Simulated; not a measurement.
# Te6K2Hf2Ag2, PBE: a self-consistent calculation at fixed positions

Program: an electronic-structure code (development build), plane waves with its own PAW datasets. The cell is a known structure type with other elements put in, then strained and with its atoms displaced. It was generated, and needn't be a real material.

## Input

Lengths are in Å, energies in eV and positions fractional. Keys for the starting density, mixing and convergence are left out.

```yaml
crystal:
  lattice:
    - [9.012335, 0.028839, 0.035928]
    - [0.013516, 4.154624, -0.008678]
    - [-3.946788, -0.033575, 9.99176]
  atoms:
    - { symbol: Te, position: [0.074519, 0.761577, 0.835432] }
    - { symbol: Te, position: [0.892519, 0.161218, 0.13471] }
    - { symbol: K, position: [0.718344, 0.256669, 0.673517] }
    - { symbol: K, position: [0.263347, 0.797641, 0.290758] }
    - { symbol: Te, position: [0.437706, 0.244335, 0.147246] }
    - { symbol: Te, position: [0.539239, 0.755159, 0.874713] }
    - { symbol: Hf, position: [0.72471, 0.720728, 0.174797] }
    - { symbol: Hf, position: [0.299886, 0.218505, 0.836157] }
    - { symbol: Te, position: [0.712826, 0.767216, 0.438098] }
    - { symbol: Te, position: [0.243979, 0.22624, 0.55239] }
    - { symbol: Ag, position: [0.071691, 0.750109, 0.59468] }
    - { symbol: Ag, position: [0.918369, 0.262103, 0.395815] }
kpoints:
  mp_grid: { grid: [2, 4, 2], shift: [0.5, 0.5, 0.0] }
magnetization:
  spin_polarized: false
scf:
  occupations: { method: fermi_dirac, width: 0.069 }
  lower_state_search: "off"
hamiltonian:
  pseudopotentials: { kind: paw }
  xc: pbe
basis:
  ecutwfc: 420
```

## Result

- Free energy: -91586.8365 eV per cell, -7632.2364 eV per atom (its zero depends on the PAW datasets)
- Energy extrapolated to zero smearing: -91586.8362 eV per cell
- Valence electrons: 204
- k-points at the start of the run: 8
- Spin: not polarised

Electrons near each atom are the smooth valence density's integral over a sphere (radii in Å: Te 1.40, K 1.40, Hf 1.40, Ag 1.40). The spheres may overlap, only waves up to 11 Å⁻¹ are summed, and the values aren't ionic charges.

| Atom | Electrons |
|---|---|
| Te 1 | 14.25 |
| Te 2 | 14.34 |
| K 3 | 7.84 |
| K 4 | 7.86 |
| Te 5 | 14.13 |
| Te 6 | 14.21 |
| Hf 7 | 23.91 |
| Hf 8 | 23.78 |
| Te 9 | 14.17 |
| Te 10 | 14.23 |
| Ag 11 | 18.20 |
| Ag 12 | 18.10 |

Long-wave Fourier components of the smooth valence density, as its integral over the cell times exp(-iG·r), in electrons:

| h k l | d, Å | Re | Im |
|---|---|---|---|
| 0 0 1 | 10.007 | -2.18 | -2.94 |
| 1 0 0 | 8.395 | 11.9 | 1.83 |
| 1 0 -1 | 8.028 | -83.3 | -1.40 |
| 1 0 1 | 5.519 | 18.7 | 0.10 |
| 1 0 -2 | 5.212 | -8.80 | 6.13 |
| 0 0 2 | 5.004 | -14.8 | 0.09 |
| 2 0 -1 | 4.498 | -16.2 | 4.03 |
| 2 0 0 | 4.198 | -25.0 | 3.88 |
| 0 1 0 | 4.154 | 11.8 | 1.68 |
| 2 0 -2 | 4.014 | 15.5 | -13.4 |
| 0 1 -1 | 3.843 | 1.32 | -1.08 |
| 0 1 1 | 3.831 | 4.86 | 1.96 |
| 1 0 2 | 3.741 | 26.7 | -4.52 |
| 1 1 0 | 3.730 | -27.5 | -3.88 |

This state isn't known to be the ground state.
